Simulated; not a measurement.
# O2Na5SNi, a composed functional: a self-consistent calculation at fixed positions

Program: an electronic-structure code (development build), plane waves with its own PAW datasets. The cell matches entry 1534550 of the Crystallography Open Database, at 1.014 times its volume per atom.

## Input

Lengths are in Å, energies in eV and positions fractional. Keys for the starting density, mixing and convergence are left out.

```yaml
crystal:
  lattice:
    - [4.603413, 0.0, 0.0]
    - [0.0, 4.603413, 0.0]
    - [0.0, 0.0, 8.179636]
  atoms:
    - { symbol: O, position: [0.0, 0.0, 0.2191] }
    - { symbol: O, position: [0.0, 0.0, 0.7809] }
    - { symbol: Na, position: [0.0, 0.5, 0.2575] }
    - { symbol: Na, position: [0.5, 0.0, 0.2575] }
    - { symbol: Na, position: [0.0, 0.5, 0.7425] }
    - { symbol: Na, position: [0.5, 0.0, 0.7425] }
    - { symbol: S, position: [0.5, 0.5, 0.5] }
    - { symbol: Na, position: [0.0, 0.0, 0.5] }
    - { symbol: Ni, position: [0.0, 0.0, 0.0] }
kpoints:
  mp_grid: { grid: [4, 4, 3], shift: [0.5, 0.5, 0.0] }
magnetization:
  spin_polarized: false
scf:
  occupations: { method: fermi_dirac }
  lower_state_search: "off"
hamiltonian:
  pseudopotentials: { kind: paw }
  xc: { exchange: { slater: 0.83, pbe: 0.17 }, correlation: pbe }
basis:
  ecutwfc: 420
```

## Result

- Free energy: -15027.2928 eV per cell, -1669.6992 eV per atom (its zero depends on the PAW datasets)
- Energy extrapolated to zero smearing: -15027.1802 eV per cell
- Valence electrons: 81
- k-points at the start of the run: 6
- Spin: not polarised

Electrons near each atom are the smooth valence density's integral over a sphere (radii in Å: O 0.95, Na 1.40, S 1.32, Ni 1.38). The spheres may overlap, only waves up to 11 Å⁻¹ are summed, and the values aren't ionic charges.

| Atom | Electrons |
|---|---|
| O 1 | 5.60 |
| O 2 | 5.60 |
| Na 3 | 8.38 |
| Na 4 | 8.38 |
| Na 5 | 8.38 |
| Na 6 | 8.38 |
| S 7 | 5.15 |
| Na 8 | 8.37 |
| Ni 9 | 18.12 |

Long-wave Fourier components of the smooth valence density, as its integral over the cell times exp(-iG·r), in electrons:

| h k l | d, Å | Re | Im |
|---|---|---|---|
| 0 0 1 | 8.180 | 3.92 | 0.00 |
| 0 1 0 | 4.603 | 30.0 | 0.00 |
| 1 0 0 | 4.603 | 30.0 | 0.00 |
| 0 0 2 | 4.090 | -12.6 | 0.00 |
| 0 1 1 | 4.012 | 13.8 | 0.00 |
| 0 1 -1 | 4.012 | 13.8 | 0.00 |
| 1 0 1 | 4.012 | 13.8 | 0.00 |
| 1 0 -1 | 4.012 | 13.8 | 0.00 |
| 1 1 0 | 3.255 | 5.85 | 0.00 |
| 1 -1 0 | 3.255 | 5.85 | 0.00 |
| 0 1 2 | 3.058 | 9.12 | 0.00 |
| 0 1 -2 | 3.058 | 9.12 | 0.00 |
| 1 0 2 | 3.058 | 9.12 | 0.00 |
| 1 0 -2 | 3.058 | 9.12 | 0.00 |

This state isn't known to be the ground state.
